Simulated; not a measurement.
# O8Na4S4, a composed functional: a self-consistent calculation at fixed positions

Program: an electronic-structure code (development build), plane waves with its own PAW datasets. The cell is a slab in vacuum. It was generated, and needn't be a real material.

## Input

Lengths are in Å, energies in eV and positions fractional. Keys for the starting density, mixing and convergence are left out.

```yaml
crystal:
  lattice:
    - [6.445687, 0.0, 0.0]
    - [3.22419, -5.778552, 0.0]
    - [0.0, 0.0, 16.974623]
  atoms:
    - { symbol: O, position: [0.453162, 0.860412, 0.073164] }
    - { symbol: O, position: [0.03122, 0.654026, 0.074518] }
    - { symbol: O, position: [0.540308, 0.124918, 0.310827] }
    - { symbol: O, position: [0.977967, 0.384886, 0.317869] }
    - { symbol: Na, position: [0.294647, 0.973206, 0.332957] }
    - { symbol: Na, position: [0.214729, 0.535329, 0.333123] }
    - { symbol: Na, position: [0.729686, 0.014305, 0.054542] }
    - { symbol: Na, position: [0.793798, 0.481235, 0.067358] }
    - { symbol: O, position: [0.017418, 0.102866, 0.096429] }
    - { symbol: O, position: [0.447862, 0.427358, 0.091324] }
    - { symbol: O, position: [0.990878, 0.920942, 0.302155] }
    - { symbol: O, position: [0.537026, 0.580725, 0.29929] }
    - { symbol: S, position: [0.28669, 0.923655, 0.139327] }
    - { symbol: S, position: [0.256403, 0.575135, 0.135604] }
    - { symbol: S, position: [0.727623, 0.08981, 0.263782] }
    - { symbol: S, position: [0.762122, 0.436909, 0.259059] }
kpoints:
  mp_grid: { grid: [3, 3, 1], shift: [0.0, 0.5, 0.0] }
magnetization:
  spin_polarized: false
scf:
  occupations: { method: fermi_dirac, width: 0.0855 }
  lower_state_search: "off"
hamiltonian:
  pseudopotentials: { kind: paw }
  xc: { exchange: r2scan, correlation: pbe }
basis:
  ecutwfc: 500
```

## Result

- Free energy: -14125.7799 eV per cell, -882.8612 eV per atom (its zero depends on the PAW datasets)
- Energy extrapolated to zero smearing: -14125.7799 eV per cell
- Valence electrons: 108
- k-points at the start of the run: 5
- Spin: not polarised

Electrons near each atom are the smooth valence density's integral over a sphere (radii in Å: O 0.95, Na 1.40, S 1.32). The spheres may overlap, only waves up to 11 Å⁻¹ are summed, and the values aren't ionic charges.

| Atom | Electrons |
|---|---|
| O 1 | 5.96 |
| O 2 | 5.76 |
| O 3 | 6.12 |
| O 4 | 5.79 |
| Na 5 | 8.33 |
| Na 6 | 8.34 |
| Na 7 | 8.29 |
| Na 8 | 8.31 |
| O 9 | 5.70 |
| O 10 | 6.12 |
| O 11 | 5.77 |
| O 12 | 6.00 |
| S 13 | 6.80 |
| S 14 | 7.53 |
| S 15 | 7.54 |
| S 16 | 7.16 |

Long-wave Fourier components of the smooth valence density, as its integral over the cell times exp(-iG·r), in electrons:

| h k l | d, Å | Re | Im |
|---|---|---|---|
| 0 0 1 | 16.975 | 26.6 | -76.9 |
| 0 0 2 | 8.487 | -14.7 | -11.0 |
| 0 1 0 | 5.779 | -0.60 | 2.28 |
| 0 0 3 | 5.658 | 36.1 | -21.9 |
| 1 1 0 | 5.630 | 10.3 | -0.68 |
| 1 0 0 | 5.629 | 0.32 | -1.17 |
| 0 1 1 | 5.470 | -0.07 | 5.43 |
| 0 1 -1 | 5.470 | 0.26 | 3.53 |
| 1 1 1 | 5.344 | 2.12 | -8.98 |
| 1 1 -1 | 5.344 | 4.72 | 9.55 |
| 1 0 1 | 5.343 | -3.86 | 9.81 |
| 1 0 -1 | 5.343 | 4.69 | 9.37 |
| 0 1 2 | 4.777 | 5.26 | 5.43 |
| 0 1 -2 | 4.777 | -3.70 | 3.62 |

This state isn't known to be the ground state.
